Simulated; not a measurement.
# Ni4S4, r2SCAN: a self-consistent calculation at fixed positions

Program: an electronic-structure code (development build), plane waves with its own PAW datasets. The cell is disordered. It was generated, and needn't be a real material.

## Input

Lengths are in Å, energies in eV and positions fractional. Keys for the starting density, mixing and convergence are left out.

```yaml
crystal:
  lattice:
    - [4.762406, -0.478563, -0.11301]
    - [0.653879, 4.954767, -0.716947]
    - [-0.385124, -0.196507, 5.150221]
  atoms:
    - { symbol: Ni, position: [0.661078, 0.742709, 0.927944] }
    - { symbol: Ni, position: [0.596156, 0.267768, 0.459736] }
    - { symbol: Ni, position: [0.145039, 0.67019, 0.716021] }
    - { symbol: Ni, position: [0.780149, 0.244193, 0.958347] }
    - { symbol: S, position: [0.124881, 0.166532, 0.616176] }
    - { symbol: S, position: [0.722184, 0.734808, 0.412688] }
    - { symbol: S, position: [0.286283, 0.35167, 0.062705] }
    - { symbol: S, position: [0.114923, 0.938961, 0.17127] }
kpoints:
  mp_grid: { grid: [4, 4, 4], shift: [0.5, 0.0, 0.0] }
magnetization:
  spin_polarized: false
scf:
  occupations: { method: cold, width: 0.0169 }
  lower_state_search: "off"
hamiltonian:
  pseudopotentials: { kind: paw }
  xc: r2scan
total_charge: 1
basis:
  ecutwfc: 500
```

## Result

- Free energy: -27011.1970 eV per cell, -3376.3996 eV per atom (its zero depends on the PAW datasets)
- Energy extrapolated to zero smearing: -27011.1971 eV per cell
- Valence electrons: 95
- k-points at the start of the run: 32
- Spin: not polarised

Electrons near each atom are the smooth valence density's integral over a sphere (radii in Å: Ni 1.38, S 1.32). The spheres may overlap, only waves up to 11 Å⁻¹ are summed, and the values aren't ionic charges.

| Atom | Electrons |
|---|---|
| Ni 1 | 17.25 |
| Ni 2 | 17.18 |
| Ni 3 | 17.25 |
| Ni 4 | 17.36 |
| S 5 | 5.25 |
| S 6 | 5.11 |
| S 7 | 5.20 |
| S 8 | 5.18 |

Long-wave Fourier components of the smooth valence density, as its integral over the cell times exp(-iG·r), in electrons:

| h k l | d, Å | Re | Im |
|---|---|---|---|
| 0 0 1 | 5.056 | 10.1 | 18.0 |
| 0 1 0 | 4.958 | -6.48 | -3.11 |
| 1 0 0 | 4.766 | -4.31 | 19.8 |
| 0 1 -1 | 3.924 | 16.9 | 15.4 |
| 1 0 -1 | 3.633 | 0.38 | 5.36 |
| 1 1 0 | 3.465 | 14.7 | 11.2 |
| 1 -1 0 | 3.407 | -12.3 | -5.15 |
| 1 0 1 | 3.323 | 8.79 | 23.1 |
| 0 1 1 | 3.250 | -13.1 | 0.89 |
| 1 1 -1 | 3.160 | -0.14 | -18.9 |
| 1 -1 1 | 2.914 | -0.72 | 8.80 |
| 1 -1 -1 | 2.745 | 11.4 | 29.9 |
| 1 1 1 | 2.629 | -9.02 | -16.0 |
| 0 0 2 | 2.528 | 19.2 | 13.9 |

This state isn't known to be the ground state.
